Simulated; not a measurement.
# Sn2O4, a composed functional: a self-consistent calculation at fixed positions

Program: an electronic-structure code (development build), plane waves with its own PAW datasets. The cell is disordered. It was generated, and needn't be a real material.

## Input

Lengths are in Å, energies in eV and positions fractional. Keys for the starting density, mixing and convergence are left out.

```yaml
crystal:
  lattice:
    - [4.17479, -0.20343, -0.077872]
    - [-0.325349, 4.170586, -0.314636]
    - [-0.03468, 0.632792, 4.162356]
  atoms:
    - { symbol: Sn, position: [0.515701, 0.772189, 0.13896] }
    - { symbol: Sn, position: [0.02983, 0.742908, 0.620682] }
    - { symbol: O, position: [0.267826, 0.238503, 0.358433] }
    - { symbol: O, position: [0.496595, 0.470587, 0.676064] }
    - { symbol: O, position: [0.798788, 0.188253, 0.796261] }
    - { symbol: O, position: [0.952349, 0.452314, 0.130559] }
kpoints:
  mp_grid: { grid: [4, 4, 4], shift: [0.5, 0.5, 0.0] }
magnetization:
  spin_polarized: false
scf:
  occupations: { method: fermi_dirac }
  lower_state_search: "off"
hamiltonian:
  pseudopotentials: { kind: paw }
  xc: { exchange: { b88: 0.71, rpw86: 0.29 }, correlation: pbe }
basis:
  ecutwfc: 420
```

## Result

- Free energy: -14373.2933 eV per cell, -2395.5489 eV per atom (its zero depends on the PAW datasets)
- Energy extrapolated to zero smearing: -14373.2522 eV per cell
- Valence electrons: 52
- k-points at the start of the run: 32
- Spin: not polarised

Electrons near each atom are the smooth valence density's integral over a sphere (radii in Å: Sn 1.40, O 0.95). The spheres may overlap, only waves up to 11 Å⁻¹ are summed, and the values aren't ionic charges.

| Atom | Electrons |
|---|---|
| Sn 1 | 12.16 |
| Sn 2 | 12.19 |
| O 3 | 5.42 |
| O 4 | 5.49 |
| O 5 | 5.46 |
| O 6 | 5.46 |

Long-wave Fourier components of the smooth valence density, as its integral over the cell times exp(-iG·r), in electrons:

| h k l | d, Å | Re | Im |
|---|---|---|---|
| 0 0 1 | 4.197 | -1.41 | 0.95 |
| 0 1 0 | 4.152 | -6.57 | 7.82 |
| 1 0 0 | 4.147 | 0.61 | 0.31 |
| 1 -1 0 | 3.132 | -1.37 | 1.58 |
| 0 1 1 | 3.064 | 1.21 | -0.21 |
| 1 0 -1 | 2.987 | -0.83 | 0.07 |
| 1 0 1 | 2.914 | -9.89 | 12.4 |
| 0 1 -1 | 2.850 | -0.54 | 0.82 |
| 1 1 0 | 2.769 | -0.04 | -0.84 |
| 1 -1 -1 | 2.603 | -14.3 | 11.4 |
| 1 -1 1 | 2.426 | 0.72 | 9.91 |
| 1 1 1 | 2.346 | -13.4 | 3.14 |
| 1 1 -1 | 2.279 | 9.09 | -22.6 |
| 0 0 2 | 2.098 | -6.06 | -11.9 |

This state isn't known to be the ground state.
